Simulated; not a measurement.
# Pb2Pd4Gd4, PBE: a self-consistent calculation at fixed positions

Program: an electronic-structure code (development build), plane waves with its own PAW datasets. The cell matches entry 1532874 of the Crystallography Open Database, at 1.022 times its volume per atom.

## Input

Lengths are in Å, energies in eV and positions fractional. Keys for the starting density, mixing and convergence are left out.

```yaml
crystal:
  lattice:
    - [7.838989, 0.0, 0.0]
    - [0.0, 7.838989, 0.0]
    - [0.0, 0.0, 3.747514]
  atoms:
    - { symbol: Pb, position: [0.0, 0.0, 0.0] }
    - { symbol: Pb, position: [0.5, 0.5, 0.0] }
    - { symbol: Pd, position: [0.3762, 0.8762, 0.0] }
    - { symbol: Pd, position: [0.1238, 0.3762, 0.0] }
    - { symbol: Pd, position: [0.6238, 0.1238, 0.0] }
    - { symbol: Pd, position: [0.8762, 0.6238, 0.0] }
    - { symbol: Gd, position: [0.1746, 0.6746, 0.5] }
    - { symbol: Gd, position: [0.3254, 0.1746, 0.5] }
    - { symbol: Gd, position: [0.8254, 0.3254, 0.5] }
    - { symbol: Gd, position: [0.6746, 0.8254, 0.5] }
kpoints:
  mp_grid: { grid: [3, 3, 5], shift: [0.0, 0.0, 0.0] }
magnetization:
  spin_polarized: false
scf:
  occupations: { method: fermi_dirac }
  lower_state_search: "off"
hamiltonian:
  pseudopotentials: { kind: paw }
  xc: pbe
basis:
  ecutwfc: 420
```

## Result

- Free energy: -89012.9769 eV per cell, -8901.2977 eV per atom (its zero depends on the PAW datasets)
- Energy extrapolated to zero smearing: -89011.2708 eV per cell
- Valence electrons: 172
- k-points at the start of the run: 9
- Spin: not polarised

Electrons near each atom are the smooth valence density's integral over a sphere (radii in Å: Pb 1.40, Pd 1.40, Gd 1.40). The spheres may overlap, only waves up to 11 Å⁻¹ are summed, and the values aren't ionic charges.

| Atom | Electrons |
|---|---|
| Pb 1 | 12.07 |
| Pb 2 | 12.07 |
| Pd 3 | 17.35 |
| Pd 4 | 17.35 |
| Pd 5 | 17.35 |
| Pd 6 | 17.35 |
| Gd 7 | 15.89 |
| Gd 8 | 15.89 |
| Gd 9 | 15.89 |
| Gd 10 | 15.89 |

Long-wave Fourier components of the smooth valence density, as the integral over the cell of the density times exp(-iG·r), in electrons:

| h k l | d, Å | Re | Im |
|---|---|---|---|
| 1 1 0 | 5.543 | -21.7 | 0.00 |
| 1 -1 0 | 5.543 | -21.7 | 0.00 |
| 0 2 0 | 3.920 | -10.0 | 0.00 |
| 2 0 0 | 3.920 | -10.0 | 0.00 |
| 0 0 1 | 3.748 | 23.0 | 0.00 |
| 1 2 0 | 3.506 | 2.25 | 0.00 |
| 1 -2 0 | 3.506 | -2.25 | 0.00 |
| 2 1 0 | 3.506 | -2.25 | 0.00 |
| 2 -1 0 | 3.506 | 2.25 | 0.00 |
| 1 1 1 | 3.105 | 0.22 | 0.00 |
| 1 1 -1 | 3.105 | 0.22 | 0.00 |
| 1 -1 1 | 3.105 | 0.22 | 0.00 |
| 1 -1 -1 | 3.105 | 0.22 | 0.00 |
| 2 2 0 | 2.772 | 27.1 | 0.00 |

This state isn't known to be the ground state. Spin polarisation was switched off, and a magnetic state may lie much lower.
